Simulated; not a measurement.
# Tb2Se4Li2, PBE: a self-consistent calculation at fixed positions

Program: an electronic-structure code (development build), plane waves with its own PAW datasets. The cell is a known structure type with other elements put in, at an estimated volume. It was generated, and needn't be a real material.

## Input

Lengths are in Å, energies in eV and positions fractional. Keys for the starting density, mixing and convergence are left out.

```yaml
crystal:
  lattice:
    - [7.94173434, 0.0, 0.0]
    - [-1.98543308, 3.43887231, 0.0]
    - [-1.98543308, 1.14628776, 6.68162019]
  atoms:
    - { symbol: Tb, position: [0.0, 0.0, 0.0], spin: 6.0 }
    - { symbol: Tb, position: [0.5, 0.0, 0.0], spin: -6.0 }
    - { symbol: Se, position: [0.128655, 0.74269, 0.77193], spin: 0.0 }
    - { symbol: Se, position: [0.628655, 0.74269, 0.77193], spin: 0.0 }
    - { symbol: Se, position: [0.371345, 0.25731, 0.22807], spin: 0.0 }
    - { symbol: Se, position: [0.871345, 0.25731, 0.22807], spin: 0.0 }
    - { symbol: Li, position: [0.25, 0.5, 0.5], spin: 0.0 }
    - { symbol: Li, position: [0.75, 0.5, 0.5], spin: 0.0 }
kpoints:
  mp_grid: { grid: [3, 5, 3], shift: [0.0, 0.0, 0.5] }
magnetization:
  spin_polarized: true
scf:
  occupations: { method: methfessel_paxton, width: 0.123 }
hamiltonian:
  pseudopotentials: { kind: paw }
  xc: pbe
basis:
  ecutwfc: 420
```

## Result

- Free energy: -42185.9817 eV per cell, -5273.2477 eV per atom (its zero depends on the PAW datasets)
- Energy extrapolated to zero smearing: -42185.9855 eV per cell
- Valence electrons: 108
- k-points at the start of the run: 23
- Spin: collinear
- Total spin moment of the cell: about 0.0 μB

Electrons near each atom are the smooth valence density's integral over a sphere (radii in Å: Tb 1.40, Se 1.40, Li 1.40). The spheres may overlap, only waves up to 11 Å⁻¹ are summed, and the values aren't ionic charges. The spin moments are the program's own, from other spheres that don't overlap.

| Atom | Electrons | Spin moment, μB |
|---|---|---|
| Tb 1 | 16.88 | 5.83 |
| Tb 2 | 16.88 | -5.83 |
| Se 3 | 15.19 | 0.01 |
| Se 4 | 15.19 | -0.01 |
| Se 5 | 15.19 | -0.01 |
| Se 6 | 15.19 | 0.01 |
| Li 7 | 2.37 | 0.00 |
| Li 8 | 2.37 | 0.00 |

Long-wave Fourier components of the smooth valence density, as its integral over the cell times exp(-iG·r), in electrons:

| h k l | d, Å | Re | Im |
|---|---|---|---|
| 0 0 1 | 6.682 | 36.4 | 0.00 |
| 0 1 0 | 3.389 | 19.1 | 0.00 |
| 2 -1 -1 | 3.389 | 19.1 | 0.00 |
| 2 0 0 | 3.389 | 19.1 | 0.00 |
| 0 0 2 | 3.341 | -16.3 | 0.00 |
| 2 0 -1 | 3.253 | -17.7 | 0.00 |
| 0 1 1 | 3.253 | -17.7 | 0.00 |
| 2 -1 0 | 3.253 | -17.7 | 0.00 |
| 0 1 -1 | 2.835 | 66.9 | 0.00 |
| 2 -1 -2 | 2.835 | 66.9 | 0.00 |
| 2 0 1 | 2.835 | 66.9 | 0.00 |
| 2 0 -2 | 2.610 | 8.07 | 0.00 |
| 2 -1 1 | 2.610 | 8.07 | 0.00 |
| 0 1 2 | 2.610 | 8.07 | 0.00 |

This state isn't known to be the ground state. An open f shell has many self-consistent states, and a run often ends in a higher one.
